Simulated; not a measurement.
# Ru2AlNb, PBE: a self-consistent calculation at fixed positions

Program: an electronic-structure code (development build), plane waves with its own PAW datasets. The cell is strained, with displaced atoms. It was generated, and needn't be a real material.

## Input

Lengths are in Å, energies in eV and positions fractional. Keys for the starting density, mixing and convergence are left out.

```yaml
crystal:
  lattice:
    - [-0.054989, 3.239805, 3.176755]
    - [3.050707, 0.108958, 3.012808]
    - [3.11099, 3.136141, 0.048674]
  atoms:
    - { symbol: Ru, position: [0.278497, 0.2295, 0.233904] }
    - { symbol: Ru, position: [0.697128, 0.760409, 0.769784] }
    - { symbol: Al, position: [0.947511, 0.028877, 0.998526] }
    - { symbol: Nb, position: [0.505494, 0.49607, 0.506675] }
kpoints:
  mp_grid: { grid: [5, 5, 5], shift: [0.0, 0.5, 0.0] }
magnetization:
  spin_polarized: false
scf:
  occupations: { method: gaussian, width: 0.2538 }
  lower_state_search: "off"
hamiltonian:
  pseudopotentials: { kind: paw }
  xc: pbe
basis:
  ecutwfc: 420
```

## Result

- Free energy: -16848.9894 eV per cell, -4212.2473 eV per atom (its zero depends on the PAW datasets)
- Energy extrapolated to zero smearing: -16848.9773 eV per cell
- Valence electrons: 48
- k-points at the start of the run: 63
- Spin: not polarised

Electrons near each atom are the smooth valence density's integral over a sphere (radii in Å: Ru 1.40, Al 1.40, Nb 1.40). The spheres may overlap, only waves up to 11 Å⁻¹ are summed, and the values aren't ionic charges.

| Atom | Electrons |
|---|---|
| Ru 1 | 15.40 |
| Ru 2 | 15.41 |
| Al 3 | 2.50 |
| Nb 4 | 11.62 |

Long-wave Fourier components of the smooth valence density, as the integral over the cell of the density times exp(-iG·r), in electrons:

| h k l | d, Å | Re | Im |
|---|---|---|---|
| 1 0 0 | 3.708 | -13.1 | 0.21 |
| 1 1 1 | 3.620 | -6.11 | 0.69 |
| 0 0 1 | 3.546 | -4.53 | 0.32 |
| 0 1 0 | 3.454 | -4.82 | -0.29 |
| 1 0 1 | 3.128 | -12.2 | -1.60 |
| 0 1 1 | 3.107 | -11.9 | -0.66 |
| 1 1 0 | 3.063 | -11.9 | -2.09 |
| 2 1 1 | 2.268 | 17.7 | 1.90 |
| 1 0 -1 | 2.223 | 17.0 | 1.13 |
| 1 1 2 | 2.208 | 17.7 | 0.73 |
| 1 -1 0 | 2.200 | 16.8 | 0.28 |
| 1 2 1 | 2.142 | 16.8 | 1.53 |
| 0 1 -1 | 2.117 | 16.5 | 0.82 |
| 2 0 1 | 1.923 | 0.58 | 0.88 |

This state isn't known to be the ground state.
